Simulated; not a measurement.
# Er2B2O6, PBE: a self-consistent calculation at fixed positions

Program: an electronic-structure code (development build), plane waves with its own PAW datasets. The cell is a known structure type with other elements put in, then strained and with its atoms displaced. It was generated, and needn't be a real material.

## Input

Lengths are in Å, energies in eV and positions fractional. Keys for the starting density, mixing and convergence are left out.

```yaml
crystal:
  lattice:
    - [2.441885, 4.350104, 0.165739]
    - [-2.445866, 4.352402, 0.088504]
    - [0.086629, -2.738716, 5.403879]
  atoms:
    - { symbol: Er, position: [0.016776, 0.957215, 0.990445] }
    - { symbol: Er, position: [0.487068, 0.503344, 0.509483] }
    - { symbol: B, position: [0.237545, 0.22568, 0.730893] }
    - { symbol: B, position: [0.743159, 0.759442, 0.247785] }
    - { symbol: O, position: [0.543715, 0.250222, 0.760751] }
    - { symbol: O, position: [0.986095, 0.527507, 0.76157] }
    - { symbol: O, position: [0.247703, 0.977546, 0.741642] }
    - { symbol: O, position: [0.462113, 0.750085, 0.255285] }
    - { symbol: O, position: [0.040344, 0.469776, 0.237835] }
    - { symbol: O, position: [0.741539, 0.0362, 0.243648] }
kpoints:
  mp_grid: { grid: [4, 4, 4], shift: [0.5, 0.5, 0.5] }
magnetization:
  spin_polarized: false
scf:
  occupations: { method: fermi_dirac }
  lower_state_search: "off"
hamiltonian:
  pseudopotentials: { kind: paw }
  xc: pbe
basis:
  ecutwfc: 420
```

## Result

- Free energy: -27900.5056 eV per cell, -2790.0506 eV per atom (its zero depends on the PAW datasets)
- Energy extrapolated to zero smearing: -27899.9033 eV per cell
- Valence electrons: 86
- k-points at the start of the run: 32
- Spin: not polarised

Electrons near each atom are the smooth valence density's integral over a sphere (radii in Å: Er 1.40, B 1.15, O 0.95). The spheres may overlap, only waves up to 11 Å⁻¹ are summed, and the values aren't ionic charges.

| Atom | Electrons |
|---|---|
| Er 1 | 20.13 |
| Er 2 | 20.10 |
| B 3 | 5.53 |
| B 4 | 4.80 |
| O 5 | 5.77 |
| O 6 | 5.91 |
| O 7 | 6.06 |
| O 8 | 5.83 |
| O 9 | 5.80 |
| O 10 | 5.88 |

Long-wave Fourier components of the smooth valence density, as its integral over the cell times exp(-iG·r), in electrons:

| h k l | d, Å | Re | Im |
|---|---|---|---|
| 0 0 1 | 5.479 | 0.75 | 2.19 |
| 1 0 0 | 4.176 | -0.03 | -3.88 |
| 1 1 -1 | 4.142 | -1.02 | 0.67 |
| 0 1 0 | 4.128 | -0.30 | 4.33 |
| 1 1 0 | 3.938 | 24.0 | 4.12 |
| 0 1 -1 | 3.782 | 22.0 | 3.41 |
| 1 0 -1 | 3.695 | 23.8 | -0.39 |
| 1 0 1 | 3.042 | 37.3 | 0.92 |
| 0 1 1 | 2.961 | 35.1 | 3.23 |
| 1 1 -2 | 2.902 | 35.8 | 2.44 |
| 0 0 2 | 2.740 | -0.42 | -0.23 |
| 1 1 1 | 2.699 | -0.47 | 3.94 |
| 0 1 -2 | 2.602 | -0.23 | 1.77 |
| 1 0 -2 | 2.534 | 0.49 | -4.15 |

This state isn't known to be the ground state.
